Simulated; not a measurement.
# Nb2S2C, r2SCAN: a self-consistent calculation at fixed positions

Program: an electronic-structure code (development build), plane waves with its own PAW datasets. The cell is strained, with displaced atoms. It was generated, and needn't be a real material.

## Input

Lengths are in Å, energies in eV and positions fractional. Keys for the starting density, mixing and convergence are left out.

```yaml
crystal:
  lattice:
    - [3.31084, -0.063445, 0.004437]
    - [-1.710365, 2.767613, -0.028132]
    - [0.011601, -0.078234, 8.724878]
  atoms:
    - { symbol: Nb, position: [0.325255, 0.659019, 0.154373] }
    - { symbol: Nb, position: [0.620272, 0.27832, 0.864934] }
    - { symbol: S, position: [0.32152, 0.632655, 0.665768] }
    - { symbol: S, position: [0.653063, 0.32586, 0.327059] }
    - { symbol: C, position: [0.023474, 0.983031, 0.99796] }
kpoints:
  mp_grid: { grid: [6, 7, 2], shift: [0.0, 0.0, 0.5] }
magnetization:
  spin_polarized: false
scf:
  occupations: { method: fermi_dirac }
  lower_state_search: "off"
hamiltonian:
  pseudopotentials: { kind: paw }
  xc: r2scan
basis:
  ecutwfc: 500
```

## Result

- Free energy: -11195.0936 eV per cell, -2239.0187 eV per atom (its zero depends on the PAW datasets)
- Energy extrapolated to zero smearing: -11195.0723 eV per cell
- Valence electrons: 42
- k-points at the start of the run: 42
- Spin: not polarised

Electrons near each atom are the smooth valence density's integral over a sphere (radii in Å: Nb 1.40, S 1.32, C 1.06). The spheres may overlap, only waves up to 11 Å⁻¹ are summed, and the values aren't ionic charges.

| Atom | Electrons |
|---|---|
| Nb 1 | 11.60 |
| Nb 2 | 11.59 |
| S 3 | 5.36 |
| S 4 | 5.59 |
| C 5 | 4.01 |

Long-wave Fourier components of the smooth valence density, as the integral over the cell of the density times exp(-iG·r), in electrons:

| h k l | d, Å | Re | Im |
|---|---|---|---|
| 0 0 1 | 8.724 | 13.0 | -0.95 |
| 0 0 2 | 4.362 | -5.61 | 0.41 |
| 0 0 3 | 2.908 | -4.41 | 2.60 |
| 1 -1 0 | 2.881 | -6.61 | -0.33 |
| 1 0 0 | 2.783 | -7.47 | -1.77 |
| 1 -1 1 | 2.745 | 3.69 | -0.79 |
| 0 1 0 | 2.734 | -4.67 | -0.97 |
| 1 -1 -1 | 2.727 | -5.51 | -1.35 |
| 1 0 -1 | 2.657 | 2.84 | 0.21 |
| 1 0 1 | 2.646 | -5.35 | -1.15 |
| 0 1 -1 | 2.623 | -4.57 | -2.20 |
| 0 1 1 | 2.595 | 5.94 | 0.78 |
| 1 -1 2 | 2.417 | 14.7 | -1.85 |
| 1 -1 -2 | 2.392 | -6.89 | -1.01 |

This state isn't known to be the ground state.
